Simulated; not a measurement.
# Rh2Te4, PBEsol +U: a self-consistent calculation at fixed positions

Program: an electronic-structure code (development build), plane waves with its own PAW datasets. The cell is strained, with displaced atoms. It was generated, and needn't be a real material.

## Input

Lengths are in Å, energies in eV and positions fractional. Keys for the starting density, mixing and convergence are left out.

```yaml
crystal:
  lattice:
    - [3.773302, 0.001485, -5.193565]
    - [-1.886985, 3.265358, -0.001174]
    - [3.772212, -0.002886, 5.192775]
  atoms:
    - { symbol: Rh, position: [0.950645, 0.954251, 0.972985], spin: 1, spin_axis: [-0.64028, 0.0568, -0.76604] }
    - { symbol: Rh, position: [0.490823, 0.935393, 0.474155], spin: 1, spin_axis: [-0.07745, -0.99466, -0.06824] }
    - { symbol: Te, position: [0.052213, 0.688605, 0.31567] }
    - { symbol: Te, position: [0.536258, 0.615257, 0.804964] }
    - { symbol: Te, position: [0.427148, 0.321345, 0.216635] }
    - { symbol: Te, position: [0.945787, 0.329317, 0.718906] }
kpoints:
  mp_grid: { grid: [3, 6, 3], shift: [0.5, 0.0, 0.5] }
magnetization:
  noncollinear: true
  spin_orbit: false
scf:
  occupations: { method: fermi_dirac }
hamiltonian:
  pseudopotentials: { kind: paw }
  xc: pbesol
  hubbard:
    projectors: all-electron-ortho-atomic
    sites: [{ species: Rh, l: d, u_eff: 2.96 }]
basis:
  ecutwfc: 420
```

## Result

- Free energy: -40280.2869 eV per cell, -6713.3812 eV per atom (its zero depends on the PAW datasets)
- Energy extrapolated to zero smearing: -40280.2460 eV per cell
- Valence electrons: 98
- k-points at the start of the run: 54
- Spin: spinor wavefunctions, with every site's spin moment under 0.01 μB

Electrons near each atom are the smooth valence density's integral over a sphere (radii in Å: Rh 1.40, Te 1.40). The spheres may overlap, only waves up to 11 Å⁻¹ are summed, and the values aren't ionic charges.

| Atom | Electrons |
|---|---|
| Rh 1 | 17.02 |
| Rh 2 | 17.07 |
| Te 3 | 14.22 |
| Te 4 | 14.32 |
| Te 5 | 14.44 |
| Te 6 | 14.36 |

Eigenvalues of the Hubbard occupation matrices (spin and orbital together):

- Rh 1 4d: 0.72 0.72 0.72 0.72 0.94 0.94 0.95 0.95 0.95 0.95
- Rh 2 4d: 0.72 0.72 0.74 0.74 0.94 0.94 0.95 0.95 0.96 0.96

Long-wave Fourier components of the smooth valence density, as its integral over the cell times exp(-iG·r), in electrons:

| h k l | d, Å | Re | Im |
|---|---|---|---|
| 1 0 0 | 5.531 | -0.44 | 0.95 |
| 0 0 1 | 5.528 | -0.66 | 0.48 |
| 1 0 -1 | 5.193 | 31.1 | 0.90 |
| 0 1 -1 | 3.546 | -2.96 | 1.06 |
| 1 -1 0 | 3.544 | 3.57 | 2.03 |
| 1 -1 1 | 3.267 | 7.32 | 1.41 |
| 1 0 1 | 3.266 | -2.03 | 8.54 |
| 0 1 0 | 3.265 | 1.26 | 5.95 |
| 2 0 -1 | 3.060 | -1.57 | 3.92 |
| 1 0 -2 | 3.058 | 0.56 | 3.13 |
| 0 1 -2 | 2.766 | 50.2 | 7.98 |
| 2 0 0 | 2.766 | 44.8 | 10.3 |
| 2 -1 0 | 2.765 | -13.3 | -1.18 |
| 1 1 -1 | 2.765 | -10.7 | 0.85 |

This state isn't known to be the ground state.
